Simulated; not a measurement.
# SmCl3Cs, r2SCAN +U: a self-consistent calculation at fixed positions

Program: an electronic-structure code (development build), plane waves with its own PAW datasets. The cell is a known structure type with other elements put in, at an estimated volume. It was generated, and needn't be a real material.

## Input

Lengths are in Å, energies in eV and positions fractional. Keys for the starting density, mixing and convergence are left out.

```yaml
crystal:
  lattice:
    - [5.76377532, 0.0, 0.0]
    - [0.0, 5.76377532, 0.0]
    - [0.0, 0.0, 5.76377532]
  atoms:
    - { symbol: Sm, position: [0.0, 0.0, 0.0], spin: 6.0 }
    - { symbol: Cl, position: [0.5, 0.0, 0.0] }
    - { symbol: Cl, position: [0.0, 0.5, 0.0] }
    - { symbol: Cl, position: [0.0, 0.0, 0.5] }
    - { symbol: Cs, position: [0.5, 0.5, 0.5] }
kpoints:
  mp_grid: { grid: [3, 3, 3], shift: [0.0, 0.0, 0.0] }
magnetization:
  spin_polarized: true
scf:
  occupations: { method: fermi_dirac, width: 0.0235 }
hamiltonian:
  pseudopotentials: { kind: paw }
  xc: r2scan
  hubbard:
    projectors: all-electron-ortho-atomic
    sites: [{ species: Sm, l: f, u_eff: 4.21 }]
basis:
  ecutwfc: 500
```

## Result

- Free energy: -17207.2277 eV per cell, -3441.4455 eV per atom (its zero depends on the PAW datasets)
- Energy extrapolated to zero smearing: -17207.2277 eV per cell
- Valence electrons: 46
- k-points at the start of the run: 14 (the crystal's symmetry wasn't imposed)
- Spin: collinear
- Total spin moment of the cell: about 6.0 μB

Electrons near each atom are the smooth valence density's integral over a sphere (radii in Å: Sm 1.40, Cl 1.28, Cs 1.40). The spheres may overlap, only waves up to 11 Å⁻¹ are summed, and the values aren't ionic charges. The spin moments are the program's own, from other spheres that don't overlap.

| Atom | Electrons | Spin moment, μB |
|---|---|---|
| Sm 1 | 13.78 | 5.88 |
| Cl 2 | 6.24 | -0.01 |
| Cl 3 | 6.24 | -0.01 |
| Cl 4 | 6.24 | -0.01 |
| Cs 5 | 6.66 | 0.00 |

Eigenvalues of the Hubbard occupation matrices (spin up; spin down):

- Sm 1 4f: 0.00 0.99 0.99 1.00 1.00 1.00 1.00; 0.00 0.00 0.00 0.00 0.00 0.00 0.00

Long-wave Fourier components of the smooth valence density, as its integral over the cell times exp(-iG·r), in electrons:

| h k l | d, Å | Re | Im |
|---|---|---|---|
| 0 0 1 | 5.764 | 12.6 | 0.00 |
| 0 1 0 | 5.764 | 12.6 | 0.00 |
| 1 0 0 | 5.764 | 12.6 | 0.00 |
| 0 1 1 | 4.076 | 10.9 | 0.00 |
| 0 1 -1 | 4.076 | 10.9 | 0.00 |
| 1 0 1 | 4.076 | 10.9 | 0.00 |
| 1 0 -1 | 4.076 | 10.9 | 0.00 |
| 1 1 0 | 4.076 | 10.9 | 0.00 |
| 1 -1 0 | 4.076 | 10.9 | 0.00 |
| 1 1 1 | 3.328 | -6.11 | 0.00 |
| 1 1 -1 | 3.328 | -6.10 | 0.00 |
| 1 -1 1 | 3.328 | -6.10 | 0.00 |
| 1 -1 -1 | 3.328 | -6.10 | 0.00 |
| 0 0 2 | 2.882 | 21.4 | 0.00 |

This state isn't known to be the ground state. An open f shell has many self-consistent states, and a run often ends in a higher one.
